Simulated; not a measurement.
# V2B2, r2SCAN: a self-consistent calculation at fixed positions

Program: an electronic-structure code (development build), plane waves with its own PAW datasets. The cell matches entry 2107291 of the Crystallography Open Database, at 0.980 times its volume per atom.

## Input

Lengths are in Å, energies in eV and positions fractional. Keys for the starting density, mixing and convergence are left out.

```yaml
crystal:
  lattice:
    - [3.040889, 0.0, 0.0]
    - [1.520444, -3.997523, 0.0]
    - [0.0, 0.0, -2.953186]
  atoms:
    - { symbol: V, position: [0.1475, 0.705, 0.75] }
    - { symbol: V, position: [0.8525, 0.295, 0.25] }
    - { symbol: B, position: [0.43757, 0.12486, 0.75] }
    - { symbol: B, position: [0.56243, 0.87514, 0.25] }
kpoints:
  mp_grid: { grid: [6, 5, 6], shift: [0.0, 0.5, 0.5] }
magnetization:
  spin_polarized: false
scf:
  occupations: { method: fermi_dirac, width: 0.0133 }
  lower_state_search: "off"
hamiltonian:
  pseudopotentials: { kind: paw }
  xc: r2scan
basis:
  ecutwfc: 500
```

## Result

- Free energy: -6150.8995 eV per cell, -1537.7249 eV per atom (its zero depends on the PAW datasets)
- Energy extrapolated to zero smearing: -6150.8988 eV per cell
- Valence electrons: 32
- k-points at the start of the run: 48
- Spin: not polarised

Electrons near each atom are the smooth valence density's integral over a sphere (radii in Å: V 1.40, B 1.15). The spheres may overlap, only waves up to 11 Å⁻¹ are summed, and the values aren't ionic charges.

| Atom | Electrons |
|---|---|
| V 1 | 12.86 |
| V 2 | 12.86 |
| B 3 | 3.42 |
| B 4 | 3.42 |

Long-wave Fourier components of the smooth valence density, as its integral over the cell times exp(-iG·r), in electrons:

| h k l | d, Å | Re | Im |
|---|---|---|---|
| 0 1 0 | 3.998 | -2.80 | 0.00 |
| 1 1 0 | 2.842 | 7.24 | 0.00 |
| 1 0 0 | 2.842 | 7.23 | 0.00 |
| 0 1 1 | 2.375 | -11.8 | 0.00 |
| 0 1 -1 | 2.375 | 11.8 | 0.00 |
| 1 1 1 | 2.048 | -9.69 | 0.00 |
| 1 1 -1 | 2.048 | 9.69 | 0.00 |
| 1 0 1 | 2.048 | 9.69 | 0.00 |
| 1 0 -1 | 2.048 | -9.69 | 0.00 |
| 1 2 0 | 2.004 | -10.9 | 0.00 |
| 1 -1 0 | 2.004 | -10.9 | 0.00 |
| 0 2 0 | 1.999 | -9.49 | 0.00 |
| 1 2 1 | 1.658 | -3.44 | 0.00 |
| 1 2 -1 | 1.658 | 3.44 | 0.00 |

This state isn't known to be the ground state.
